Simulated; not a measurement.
# Au2Ag2, a composed functional: a self-consistent calculation at fixed positions

Program: an electronic-structure code (development build), plane waves with its own PAW datasets. The cell is a known structure type with other elements put in, at an estimated volume, with no exact symmetry. It was generated, and needn't be a real material.

## Input

Lengths are in Å, energies in eV and positions fractional. Keys for the starting density, mixing and convergence are left out.

```yaml
crystal:
  lattice:
    - [2.94764494, 0.00109003, -0.00407733]
    - [0.00141493, 3.73850913, 0.02299692]
    - [-0.00898497, 0.0390375, 6.34810647]
  atoms:
    - { symbol: Au, position: [0.489939, 0.510891, 0.774657] }
    - { symbol: Ag, position: [0.507392, 0.001248, 0.539173] }
    - { symbol: Ag, position: [0.991809, 0.504604, 0.468012] }
    - { symbol: Au, position: [0.994928, 0.001025, 0.219575] }
kpoints:
  mp_grid: { grid: [6, 5, 3], shift: [0.5, 0.0, 0.0] }
magnetization:
  spin_polarized: false
scf:
  occupations: { method: cold, width: 0.1275 }
  lower_state_search: "off"
hamiltonian:
  pseudopotentials: { kind: paw }
  xc: { exchange: rpbe, correlation: lda }
basis:
  ecutwfc: 420
```

## Result

- Free energy: -41808.4035 eV per cell, -10452.1009 eV per atom (its zero depends on the PAW datasets)
- Energy extrapolated to zero smearing: -41808.4011 eV per cell
- Valence electrons: 76
- k-points at the start of the run: 45
- Spin: not polarised

Electrons near each atom are the smooth valence density's integral over a sphere (radii in Å: Au 1.40, Ag 1.40). The spheres may overlap, only waves up to 11 Å⁻¹ are summed, and the values aren't ionic charges.

| Atom | Electrons |
|---|---|
| Au 1 | 18.26 |
| Ag 2 | 19.15 |
| Ag 3 | 19.15 |
| Au 4 | 18.14 |

Long-wave Fourier components of the smooth valence density, as its integral over the cell times exp(-iG·r), in electrons:

| h k l | d, Å | Re | Im |
|---|---|---|---|
| 0 0 1 | 6.348 | -27.6 | 0.86 |
| 0 1 0 | 3.738 | 0.04 | 1.16 |
| 0 1 1 | 3.239 | -0.24 | -18.9 |
| 0 1 -1 | 3.204 | 1.39 | 18.4 |
| 0 0 2 | 3.174 | 0.46 | -1.92 |
| 1 0 0 | 2.948 | 0.01 | 0.86 |
| 1 0 -1 | 2.676 | -0.71 | 24.7 |
| 1 0 1 | 2.671 | 1.24 | -26.9 |
| 0 1 2 | 2.434 | -0.57 | -15.7 |
| 0 1 -2 | 2.405 | 0.17 | 14.8 |
| 1 1 0 | 2.316 | -2.35 | 0.50 |
| 1 -1 0 | 2.314 | -2.41 | 1.08 |
| 1 -1 -1 | 2.181 | 22.0 | 1.04 |
| 1 1 1 | 2.179 | 21.1 | -0.61 |

This state isn't known to be the ground state.
